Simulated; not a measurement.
# Be2K2F8Bi, PBE: a self-consistent calculation at fixed positions

Program: an electronic-structure code (development build), plane waves with its own PAW datasets. The cell is a known structure type with other elements put in, then strained and with its atoms displaced. It was generated, and needn't be a real material.

## Input

Lengths are in Å, energies in eV and positions fractional. Keys for the starting density, mixing and convergence are left out.

```yaml
crystal:
  lattice:
    - [5.648389, 0.024517, -0.001294]
    - [-2.802962, 4.829224, 0.03838]
    - [-2.818738, 1.656145, 7.056704]
  atoms:
    - { symbol: Be, position: [0.416399, 0.600505, 0.219157] }
    - { symbol: Be, position: [0.586489, 0.408814, 0.772055] }
    - { symbol: K, position: [0.201044, 0.789309, 0.618384] }
    - { symbol: K, position: [0.809291, 0.209519, 0.387361] }
    - { symbol: F, position: [0.337095, 0.670945, 0.995122] }
    - { symbol: F, position: [0.674661, 0.333464, 0.006447] }
    - { symbol: Bi, position: [0.010838, 0.0109, 0.993861] }
    - { symbol: F, position: [0.286799, 0.726233, 0.298063] }
    - { symbol: F, position: [0.280435, 0.277667, 0.297046] }
    - { symbol: F, position: [0.732376, 0.719213, 0.292787] }
    - { symbol: F, position: [0.722245, 0.276345, 0.702038] }
    - { symbol: F, position: [0.260849, 0.278463, 0.70269] }
    - { symbol: F, position: [0.722425, 0.751298, 0.711994] }
kpoints:
  mp_grid: { grid: [4, 4, 3], shift: [0.5, 0.0, 0.5] }
magnetization:
  spin_polarized: false
scf:
  occupations: { method: fermi_dirac }
  lower_state_search: "off"
hamiltonian:
  pseudopotentials: { kind: paw }
  xc: pbe
basis:
  ecutwfc: 420
```

## Result

- Free energy: -22138.0267 eV per cell, -1702.9251 eV per atom (its zero depends on the PAW datasets)
- Energy extrapolated to zero smearing: -22137.9578 eV per cell
- Valence electrons: 93
- k-points at the start of the run: 24
- Spin: not polarised

Electrons near each atom are the smooth valence density's integral over a sphere (radii in Å: Be 1.31, K 1.40, F 0.96, Bi 1.40). The spheres may overlap, only waves up to 11 Å⁻¹ are summed, and the values aren't ionic charges.

| Atom | Electrons |
|---|---|
| Be 1 | 5.72 |
| Be 2 | 4.75 |
| K 3 | 7.83 |
| K 4 | 7.83 |
| F 5 | 6.72 |
| F 6 | 6.70 |
| Bi 7 | 12.34 |
| F 8 | 6.73 |
| F 9 | 6.75 |
| F 10 | 6.75 |
| F 11 | 6.73 |
| F 12 | 6.74 |
| F 13 | 6.73 |

Long-wave Fourier components of the smooth valence density, as its integral over the cell times exp(-iG·r), in electrons:

| h k l | d, Å | Re | Im |
|---|---|---|---|
| 0 0 1 | 7.043 | 3.85 | 0.63 |
| 1 0 0 | 4.779 | 1.26 | -0.58 |
| 1 -1 -1 | 4.745 | 0.96 | -0.55 |
| 0 1 0 | 4.703 | 0.73 | -0.49 |
| 1 0 -1 | 4.431 | 6.45 | -0.97 |
| 0 1 1 | 4.427 | 7.10 | 1.58 |
| 1 -1 0 | 4.402 | 7.01 | 2.04 |
| 1 0 1 | 3.605 | -2.30 | 0.86 |
| 1 -1 -2 | 3.591 | -1.82 | -2.20 |
| 0 1 -1 | 3.542 | -1.67 | -1.35 |
| 0 0 2 | 3.521 | -8.83 | 0.81 |
| 0 1 2 | 3.208 | 11.1 | -1.21 |
| 1 0 -2 | 3.188 | 12.0 | -1.14 |
| 1 -1 1 | 3.176 | 12.2 | -0.54 |

This state isn't known to be the ground state.
